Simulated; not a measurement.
# O7Zn2V2, r2SCAN +U: a self-consistent calculation at fixed positions

Program: an electronic-structure code (development build), plane waves with its own PAW datasets. The cell is strained, with displaced atoms. It was generated, and needn't be a real material.

## Input

Lengths are in Å, energies in eV and positions fractional. Keys for the starting density, mixing and convergence are left out.

```yaml
crystal:
  lattice:
    - [3.43953737, 4.15000107, 0.05380064]
    - [3.48618705, -4.18832065, -0.14214835]
    - [1.63724309, -0.11967883, -4.84870679]
  atoms:
    - { symbol: O, position: [0.40835574, 0.39890462, 0.79072423], spin: 0.0 }
    - { symbol: O, position: [0.59821352, 0.5920632, 0.20038711], spin: 0.0 }
    - { symbol: O, position: [0.3643991, 0.06121489, 0.29622454], spin: 0.0 }
    - { symbol: O, position: [0.9310278, 0.63093726, 0.70693849], spin: 0.0 }
    - { symbol: O, position: [0.63641947, 0.94139602, 0.71420965], spin: 0.0 }
    - { symbol: O, position: [0.0642052, 0.35680742, 0.28496934], spin: 0.0 }
    - { symbol: Zn, position: [0.32006774, 0.68765277, 0.5011451], spin: 0.0 }
    - { symbol: Zn, position: [0.68718599, 0.31271688, 0.49473107], spin: 0.0 }
    - { symbol: V, position: [0.2155762, 0.22291502, 0.10163164], spin: 2.0 }
    - { symbol: V, position: [0.77777996, 0.77909079, 0.90409622], spin: 2.0 }
    - { symbol: O, position: [0.00310462, 0.99950095, 0.00239423], spin: 0.0 }
kpoints:
  mp_grid: { grid: [4, 4, 4], shift: [0.5, 0.5, 0.5] }
magnetization:
  spin_polarized: true
scf:
  occupations: { method: fermi_dirac, width: 0.0235 }
hamiltonian:
  pseudopotentials: { kind: paw }
  xc: r2scan
  hubbard:
    projectors: all-electron-ortho-atomic
    sites: [{ species: V, l: d, u_eff: 5.31 }]
basis:
  ecutwfc: 500
```

## Result

- Free energy: -16458.2127 eV per cell, -1496.2012 eV per atom (its zero depends on the PAW datasets)
- Energy extrapolated to zero smearing: -16458.2127 eV per cell
- Valence electrons: 92
- k-points at the start of the run: 32
- Spin: collinear, with every site's spin moment under 0.01 μB

Electrons near each atom are the smooth valence density's integral over a sphere (radii in Å: O 0.95, Zn 1.40, V 1.40). The spheres may overlap, only waves up to 11 Å⁻¹ are summed, and the values aren't ionic charges.

| Atom | Electrons |
|---|---|
| O 1 | 5.83 |
| O 2 | 5.88 |
| O 3 | 5.90 |
| O 4 | 5.81 |
| O 5 | 5.95 |
| O 6 | 5.96 |
| Zn 7 | 11.20 |
| Zn 8 | 11.26 |
| V 9 | 15.95 |
| V 10 | 15.80 |
| O 11 | 5.85 |

Long-wave Fourier components of the smooth valence density, as the integral over the cell of the density times exp(-iG·r), in electrons:

| h k l | d, Å | Re | Im |
|---|---|---|---|
| 1 0 0 | 5.153 | -4.91 | 0.51 |
| 0 1 0 | 5.130 | -4.55 | -0.62 |
| 0 0 1 | 4.824 | -0.13 | -0.49 |
| 0 1 1 | 4.166 | -5.03 | 0.21 |
| 1 -1 0 | 4.166 | 15.5 | 0.16 |
| 1 0 1 | 4.020 | -3.68 | -0.29 |
| 1 1 0 | 3.267 | -7.43 | -1.07 |
| 1 1 1 | 3.252 | -40.6 | -0.24 |
| 1 -1 -1 | 3.227 | 34.2 | 0.72 |
| 1 0 -1 | 3.172 | 26.3 | 0.81 |
| 0 1 -1 | 3.096 | 25.4 | 0.27 |
| 1 -1 1 | 3.083 | 33.8 | 0.03 |
| 0 2 1 | 2.597 | -4.06 | 1.13 |
| 2 0 0 | 2.576 | -12.5 | -0.19 |

This state isn't known to be the ground state.
